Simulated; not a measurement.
# BiLuPd, r2SCAN: a self-consistent calculation at fixed positions

Program: an electronic-structure code (development build), plane waves with its own PAW datasets. The cell is a known structure type with other elements put in, at an estimated volume. It was generated, and needn't be a real material.

## Input

Lengths are in Å, energies in eV and positions fractional. Keys for the starting density, mixing and convergence are left out.

```yaml
crystal:
  lattice:
    - [0.0, 3.342535, 3.342535]
    - [3.342535, 0.0, 3.342535]
    - [3.342535, 3.342535, 0.0]
  atoms:
    - { symbol: Bi, position: [0.5, 0.5, 0.5] }
    - { symbol: Lu, position: [0.0, 0.0, 0.0] }
    - { symbol: Pd, position: [0.25, 0.25, 0.25] }
kpoints:
  mp_grid: { grid: [5, 5, 5], shift: [0.0, 0.0, 0.0] }
magnetization:
  spin_polarized: false
scf:
  occupations: { method: fermi_dirac }
  lower_state_search: "off"
hamiltonian:
  pseudopotentials: { kind: paw }
  xc: r2scan
basis:
  ecutwfc: 500
```

## Result

- Free energy: -34143.3554 eV per cell, -11381.1185 eV per atom (its zero depends on the PAW datasets)
- Energy extrapolated to zero smearing: -34143.3504 eV per cell
- Valence electrons: 58
- k-points at the start of the run: 10
- Spin: not polarised

Electrons near each atom are the smooth valence density's integral over a sphere (radii in Å: Bi 1.40, Lu 1.40, Pd 1.40). The spheres may overlap, only waves up to 11 Å⁻¹ are summed, and the values aren't ionic charges.

| Atom | Electrons |
|---|---|
| Bi 1 | 12.98 |
| Lu 2 | 22.80 |
| Pd 3 | 17.44 |

Long-wave Fourier components of the smooth valence density, as its integral over the cell times exp(-iG·r), in electrons:

| h k l | d, Å | Re | Im |
|---|---|---|---|
| 0 0 1 | 3.860 | 9.44 | -13.8 |
| 0 1 0 | 3.860 | 9.44 | -13.8 |
| 1 0 0 | 3.860 | 9.44 | -13.8 |
| 1 1 1 | 3.860 | 9.44 | 13.8 |
| 0 1 1 | 3.342 | 14.4 | 0.00 |
| 1 0 1 | 3.342 | 14.4 | 0.00 |
| 1 1 0 | 3.342 | 14.4 | 0.00 |
| 0 1 -1 | 2.364 | 29.6 | 0.00 |
| 1 0 -1 | 2.364 | 29.6 | 0.00 |
| 1 1 2 | 2.364 | 29.6 | 0.00 |
| 1 2 1 | 2.364 | 29.6 | 0.00 |
| 1 -1 0 | 2.364 | 29.6 | 0.00 |
| 2 1 1 | 2.364 | 29.6 | 0.00 |
| 0 1 2 | 2.016 | 8.29 | 7.39 |

This state isn't known to be the ground state.
